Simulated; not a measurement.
# N2Co2Ni2, a composed functional: a self-consistent calculation at fixed positions

Program: an electronic-structure code (development build), plane waves with its own PAW datasets. The cell is a known structure type with other elements put in, at an estimated volume. It was generated, and needn't be a real material.

## Input

Lengths are in Å, energies in eV and positions fractional. Keys for the starting density, mixing and convergence are left out.

```yaml
crystal:
  lattice:
    - [2.820401, 0.0, 0.0]
    - [0.0, 2.820401, 0.0]
    - [0.0, 0.0, 6.863874]
  atoms:
    - { symbol: "N", position: [0.0, 0.5, 0.35] }
    - { symbol: "N", position: [0.5, 0.0, 0.65] }
    - { symbol: Co, position: [0.0, 0.5, 0.669], spin: -3.0 }
    - { symbol: Co, position: [0.5, 0.0, 0.331], spin: 3.0 }
    - { symbol: Ni, position: [0.0, 0.5, 0.088], spin: -2.0 }
    - { symbol: Ni, position: [0.5, 0.0, 0.912], spin: 2.0 }
kpoints:
  mp_grid: { grid: [6, 6, 3], shift: [0, 0, 0] }
magnetization:
  spin_polarized: true
scf:
  occupations: { method: fermi_dirac }
hamiltonian:
  pseudopotentials: { kind: paw }
  xc: { exchange: pbesol, correlation: pbesol, exx: { coeff: 0.247 } }
basis:
  ecutwfc: 420
```

## Result

- Free energy: -22585.2948 eV per cell, -3764.2158 eV per atom (its zero depends on the PAW datasets)
- Energy extrapolated to zero smearing: -22585.2896 eV per cell
- Valence electrons: 80
- k-points at the start of the run: 20
- Spin: collinear
- Total spin moment of the cell: about 0.1 μB

Electrons near each atom are the smooth valence density's integral over a sphere (radii in Å: N 1.02, Co 1.39, Ni 1.38). The spheres may overlap, only waves up to 11 Å⁻¹ are summed, and the values aren't ionic charges. The spin moments are the program's own, from other spheres that don't overlap.

| Atom | Electrons | Spin moment, μB |
|---|---|---|
| N 1 | 5.05 | -0.11 |
| N 2 | 5.05 | 0.11 |
| Co 3 | 17.19 | -2.07 |
| Co 4 | 17.19 | 2.09 |
| Ni 5 | 18.41 | -0.55 |
| Ni 6 | 18.40 | 0.57 |

Long-wave Fourier components of the smooth valence density, as its integral over the cell times exp(-iG·r), in electrons:

| h k l | d, Å | Re | Im |
|---|---|---|---|
| 0 0 1 | 6.864 | 7.94 | 0.00 |
| 0 0 2 | 3.432 | -3.24 | 0.00 |
| 0 1 1 | 2.609 | 0.00 | -2.07 |
| 0 1 -1 | 2.609 | 0.00 | 2.07 |
| 1 0 1 | 2.609 | 0.02 | 2.12 |
| 1 0 -1 | 2.609 | -0.01 | -2.12 |
| 0 0 3 | 2.288 | 24.0 | 0.00 |
| 0 1 2 | 2.179 | 0.00 | 33.0 |
| 0 1 -2 | 2.179 | 0.00 | -33.0 |
| 1 0 2 | 2.179 | 0.03 | -33.0 |
| 1 0 -2 | 2.179 | -0.03 | 33.0 |
| 1 1 0 | 1.994 | -43.9 | 0.00 |
| 1 -1 0 | 1.994 | -43.9 | 0.00 |
| 1 1 1 | 1.915 | -5.95 | 0.04 |

This state isn't known to be the ground state.
